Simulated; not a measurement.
# As2Mn2Rb2, r2SCAN +U: a self-consistent calculation at fixed positions

Program: an electronic-structure code (development build), plane waves with its own PAW datasets. The cell matches entry 1521904 of the Crystallography Open Database, at 1.022 times its volume per atom.

## Input

Lengths are in Å, energies in eV and positions fractional. Keys for the starting density, mixing and convergence are left out.

```yaml
crystal:
  lattice:
    - [4.43187006, 0.0, 0.0]
    - [0.0, 4.43187006, 0.0]
    - [0.0, 0.0, 8.12240912]
  atoms:
    - { symbol: As, position: [0.0, 0.5, 0.1884] }
    - { symbol: As, position: [0.5, 0.0, 0.8116] }
    - { symbol: Mn, position: [0.0, 0.0, 0.0] }
    - { symbol: Mn, position: [0.5, 0.5, 0.0] }
    - { symbol: Rb, position: [0.0, 0.5, 0.6434] }
    - { symbol: Rb, position: [0.5, 0.0, 0.3566] }
kpoints:
  mp_grid: { grid: [4, 4, 3], shift: [0.0, 0.0, 0.0] }
magnetization:
  spin_polarized: false
scf:
  occupations: { method: gaussian, width: 0.2129 }
  lower_state_search: "off"
hamiltonian:
  pseudopotentials: { kind: paw }
  xc: r2scan
  hubbard:
    projectors: all-electron-ortho-atomic
    sites: [{ species: Mn, l: d, u_eff: 2.51 }]
basis:
  ecutwfc: 500
```

## Result

- Free energy: -24086.1140 eV per cell, -4014.3523 eV per atom (its zero depends on the PAW datasets)
- Energy extrapolated to zero smearing: -24086.0529 eV per cell
- Valence electrons: 78
- k-points at the start of the run: 12
- Spin: not polarised

Electrons near each atom are the smooth valence density's integral over a sphere (radii in Å: As 1.40, Mn 1.40, Rb 1.40). The spheres may overlap, only waves up to 11 Å⁻¹ are summed, and the values aren't ionic charges.

| Atom | Electrons |
|---|---|
| As 1 | 14.10 |
| As 2 | 14.10 |
| Mn 3 | 14.05 |
| Mn 4 | 14.05 |
| Rb 5 | 7.49 |
| Rb 6 | 7.49 |

Eigenvalues of the Hubbard occupation matrices (for one spin):

- Mn 3 3d: 0.22 0.38 0.38 0.95 0.96
- Mn 4 3d: 0.22 0.38 0.38 0.95 0.96

Long-wave Fourier components of the smooth valence density, as the integral over the cell of the density times exp(-iG·r), in electrons:

| h k l | d, Å | Re | Im |
|---|---|---|---|
| 0 0 1 | 8.122 | 29.3 | 0.00 |
| 0 0 2 | 4.061 | 4.15 | 0.00 |
| 0 1 1 | 3.890 | 0.00 | 13.2 |
| 0 1 -1 | 3.890 | 0.00 | -13.2 |
| 1 0 1 | 3.890 | 0.00 | -13.2 |
| 1 0 -1 | 3.890 | 0.00 | 13.2 |
| 1 1 0 | 3.134 | -8.35 | 0.00 |
| 1 -1 0 | 3.134 | -8.35 | 0.00 |
| 0 1 2 | 2.994 | 0.00 | 22.1 |
| 0 1 -2 | 2.994 | 0.00 | -22.1 |
| 1 0 2 | 2.994 | 0.00 | -22.1 |
| 1 0 -2 | 2.994 | 0.00 | 22.1 |
| 1 1 1 | 2.924 | 18.1 | 0.00 |
| 1 1 -1 | 2.924 | 18.1 | 0.00 |

A later search on this cell and these settings reached a state 119 meV per atom lower, so the state above isn't the ground state. Spin polarisation was switched off, and a magnetic state may lie much lower.
